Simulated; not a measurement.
# F6PdO2, PBE: a self-consistent calculation at fixed positions

Program: an electronic-structure code (development build), plane waves with its own PAW datasets. The cell is a known structure type with other elements put in, then strained and with its atoms displaced. It was generated, and needn't be a real material.

## Input

Lengths are in Å, energies in eV and positions fractional. Keys for the starting density, mixing and convergence are left out.

```yaml
crystal:
  lattice:
    - [4.802499, -0.041297, 0.031831]
    - [-1.05513, 4.798106, -0.02376]
    - [-0.013707, -1.018285, 4.994239]
  atoms:
    - { symbol: F, position: [0.315067, 0.948456, 0.19548] }
    - { symbol: F, position: [0.706421, 0.037779, 0.809718] }
    - { symbol: Pd, position: [0.990906, 0.007668, 0.007194] }
    - { symbol: F, position: [0.228879, 0.342341, 0.907494] }
    - { symbol: F, position: [0.753501, 0.673067, 0.07724] }
    - { symbol: O, position: [0.478264, 0.585039, 0.464895] }
    - { symbol: O, position: [0.564444, 0.431853, 0.571599] }
    - { symbol: F, position: [0.071565, 0.741576, 0.655722] }
    - { symbol: F, position: [0.923355, 0.249358, 0.325359] }
kpoints:
  mp_grid: { grid: [4, 4, 4], shift: [0.0, 0.0, 0.5] }
magnetization:
  spin_polarized: true
scf:
  occupations: { method: fermi_dirac }
hamiltonian:
  pseudopotentials: { kind: paw }
  xc: pbe
basis:
  ecutwfc: 420
```

## Result

- Free energy: -12942.7304 eV per cell, -1438.0812 eV per atom (its zero depends on the PAW datasets)
- Energy extrapolated to zero smearing: -12942.6242 eV per cell
- Valence electrons: 72
- k-points at the start of the run: 32
- Spin: collinear
- Total spin moment of the cell: about 0.2 μB

Electrons near each atom are the smooth valence density's integral over a sphere (radii in Å: F 0.96, Pd 1.40, O 0.95). The spheres may overlap, only waves up to 11 Å⁻¹ are summed, and the values aren't ionic charges. The spin moments are the program's own, from other spheres that don't overlap.

| Atom | Electrons | Spin moment, μB |
|---|---|---|
| F 1 | 6.59 | -0.14 |
| F 2 | 6.72 | -0.10 |
| Pd 3 | 18.27 | -0.26 |
| F 4 | 6.59 | -0.08 |
| F 5 | 6.62 | -0.08 |
| O 6 | 5.93 | 0.29 |
| O 7 | 5.93 | 0.29 |
| F 8 | 6.54 | -0.06 |
| F 9 | 6.62 | -0.05 |

Long-wave Fourier components of the smooth valence density, as its integral over the cell times exp(-iG·r), in electrons:

| h k l | d, Å | Re | Im |
|---|---|---|---|
| 0 0 1 | 4.991 | 14.1 | 0.50 |
| 0 1 0 | 4.689 | 10.9 | 0.64 |
| 1 0 0 | 4.678 | 12.9 | 2.56 |
| 0 1 -1 | 3.827 | 20.3 | 1.10 |
| 1 -1 0 | 3.766 | 16.8 | 2.64 |
| 1 0 -1 | 3.485 | 15.3 | 1.00 |
| 1 0 1 | 3.345 | 13.4 | -0.03 |
| 1 -1 1 | 3.214 | 13.0 | 4.08 |
| 0 1 1 | 3.116 | 16.9 | -3.12 |
| 1 1 0 | 2.990 | 13.3 | -1.23 |
| 1 -1 -1 | 2.834 | 14.1 | 1.80 |
| 1 1 -1 | 2.761 | 13.4 | 1.13 |
| 0 0 2 | 2.495 | 7.74 | -2.00 |
| 0 1 -2 | 2.416 | -19.2 | 1.35 |

This state isn't known to be the ground state.
